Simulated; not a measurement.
# HfF6Rb2, PBE: a self-consistent calculation at fixed positions

Program: an electronic-structure code (development build), plane waves with its own PAW datasets. The cell matches entry 1534288 of the Crystallography Open Database, at 0.980 times its volume per atom.

## Input

Lengths are in Å, energies in eV and positions fractional. Keys for the starting density, mixing and convergence are left out.

```yaml
crystal:
  lattice:
    - [6.092222, 0.0, 0.0]
    - [-3.046111, 5.276019, 0.0]
    - [0.0, 0.0, 4.782205]
  atoms:
    - { symbol: Hf, position: [0.0, 0.0, 0.0] }
    - { symbol: F, position: [0.167, 0.833, 0.206] }
    - { symbol: F, position: [0.167, 0.334, 0.206] }
    - { symbol: F, position: [0.666, 0.833, 0.206] }
    - { symbol: F, position: [0.833, 0.167, 0.794] }
    - { symbol: F, position: [0.334, 0.167, 0.794] }
    - { symbol: F, position: [0.833, 0.666, 0.794] }
    - { symbol: Rb, position: [0.3333, 0.6667, 0.691] }
    - { symbol: Rb, position: [0.6667, 0.3333, 0.309] }
kpoints:
  mp_grid: { grid: [4, 4, 4], shift: [0.0, 0.0, 0.0] }
magnetization:
  spin_polarized: false
scf:
  occupations: { method: fermi_dirac }
  lower_state_search: "off"
hamiltonian:
  pseudopotentials: { kind: paw }
  xc: pbe
basis:
  ecutwfc: 420
```

## Result

- Free energy: -27120.0613 eV per cell, -3013.3401 eV per atom (its zero depends on the PAW datasets)
- Energy extrapolated to zero smearing: -27120.0613 eV per cell
- Valence electrons: 86
- k-points at the start of the run: 24
- Spin: not polarised

Electrons near each atom are the smooth valence density's integral over a sphere (radii in Å: Hf 1.40, F 0.96, Rb 1.40). The spheres may overlap, only waves up to 11 Å⁻¹ are summed, and the values aren't ionic charges.

| Atom | Electrons |
|---|---|
| Hf 1 | 24.46 |
| F 2 | 6.73 |
| F 3 | 6.73 |
| F 4 | 6.73 |
| F 5 | 6.73 |
| F 6 | 6.73 |
| F 7 | 6.73 |
| Rb 8 | 7.46 |
| Rb 9 | 7.46 |

Long-wave Fourier components of the smooth valence density, as its integral over the cell times exp(-iG·r), in electrons:

| h k l | d, Å | Re | Im |
|---|---|---|---|
| 1 -1 0 | 5.276 | 21.8 | 0.00 |
| 0 1 0 | 5.276 | 21.8 | 0.00 |
| 1 0 0 | 5.276 | 21.8 | 0.00 |
| 0 0 1 | 4.782 | 27.4 | 0.00 |
| 1 -1 1 | 3.543 | 24.2 | 0.00 |
| 1 -1 -1 | 3.543 | 20.6 | 0.00 |
| 0 1 1 | 3.543 | 24.2 | 0.00 |
| 0 1 -1 | 3.543 | 20.6 | 0.00 |
| 1 0 1 | 3.543 | 20.6 | 0.00 |
| 1 0 -1 | 3.543 | 24.2 | 0.00 |
| 2 -1 0 | 3.046 | 14.8 | 0.00 |
| 1 -2 0 | 3.046 | 14.8 | 0.00 |
| 1 1 0 | 3.046 | 14.8 | 0.00 |
| 2 -2 0 | 2.638 | -2.99 | 0.00 |

This state isn't known to be the ground state.
